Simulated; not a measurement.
# CeCuIr3, PBE: a self-consistent calculation at fixed positions

Program: an electronic-structure code (development build), plane waves with its own PAW datasets. The cell is a known structure type with other elements put in, then strained and with its atoms displaced. It was generated, and needn't be a real material.

## Input

Lengths are in Å, energies in eV and positions fractional. Keys for the starting density, mixing and convergence are left out.

```yaml
crystal:
  lattice:
    - [-0.016331, 4.19326, 0.001576]
    - [4.205308, -0.016331, -0.01529]
    - [2.113269, 2.086528, -5.139105]
  atoms:
    - { symbol: Ce, position: [0.138013, 0.136548, 0.737396] }
    - { symbol: Cu, position: [0.486998, 0.511996, 0.967206] }
    - { symbol: Ir, position: [0.929174, 0.341793, 0.212735] }
    - { symbol: Ir, position: [0.384915, 0.899263, 0.230984] }
    - { symbol: Ir, position: [0.777477, 0.765143, 0.507259] }
kpoints:
  mp_grid: { grid: [5, 5, 4], shift: [0.5, 0.0, 0.0] }
magnetization:
  spin_polarized: false
scf:
  occupations: { method: fermi_dirac }
  lower_state_search: "off"
hamiltonian:
  pseudopotentials: { kind: paw }
  xc: pbe
basis:
  ecutwfc: 420
```

## Result

- Free energy: -49006.0581 eV per cell, -9801.2116 eV per atom (its zero depends on the PAW datasets)
- Energy extrapolated to zero smearing: -49005.9139 eV per cell
- Valence electrons: 82
- k-points at the start of the run: 51
- Spin: not polarised

Electrons near each atom are the smooth valence density's integral over a sphere (radii in Å: Ce 1.40, Cu 1.40, Ir 1.40). The spheres may overlap, only waves up to 11 Å⁻¹ are summed, and the values aren't ionic charges.

| Atom | Electrons |
|---|---|
| Ce 1 | 9.29 |
| Cu 2 | 19.32 |
| Ir 3 | 16.17 |
| Ir 4 | 16.10 |
| Ir 5 | 16.28 |

Long-wave Fourier components of the smooth valence density, as its integral over the cell times exp(-iG·r), in electrons:

| h k l | d, Å | Re | Im |
|---|---|---|---|
| 0 0 1 | 5.132 | 7.10 | -15.0 |
| 0 1 1 | 3.901 | -16.2 | -14.4 |
| 1 0 0 | 3.883 | -7.82 | 2.89 |
| 0 1 0 | 3.881 | -7.41 | 5.39 |
| 1 0 1 | 3.881 | -14.9 | -13.2 |
| 1 -1 0 | 2.981 | 10.4 | 5.78 |
| 1 1 1 | 2.958 | 8.31 | -0.44 |
| 0 1 2 | 2.663 | -18.7 | 8.29 |
| 1 0 -1 | 2.652 | -14.4 | -7.66 |
| 1 0 2 | 2.650 | -12.8 | 4.41 |
| 0 1 -1 | 2.644 | -14.6 | -5.71 |
| 1 -1 -1 | 2.584 | -1.40 | -18.1 |
| 1 -1 1 | 2.571 | 4.90 | 25.2 |
| 1 1 2 | 2.568 | 1.53 | 27.8 |

This state isn't known to be the ground state.
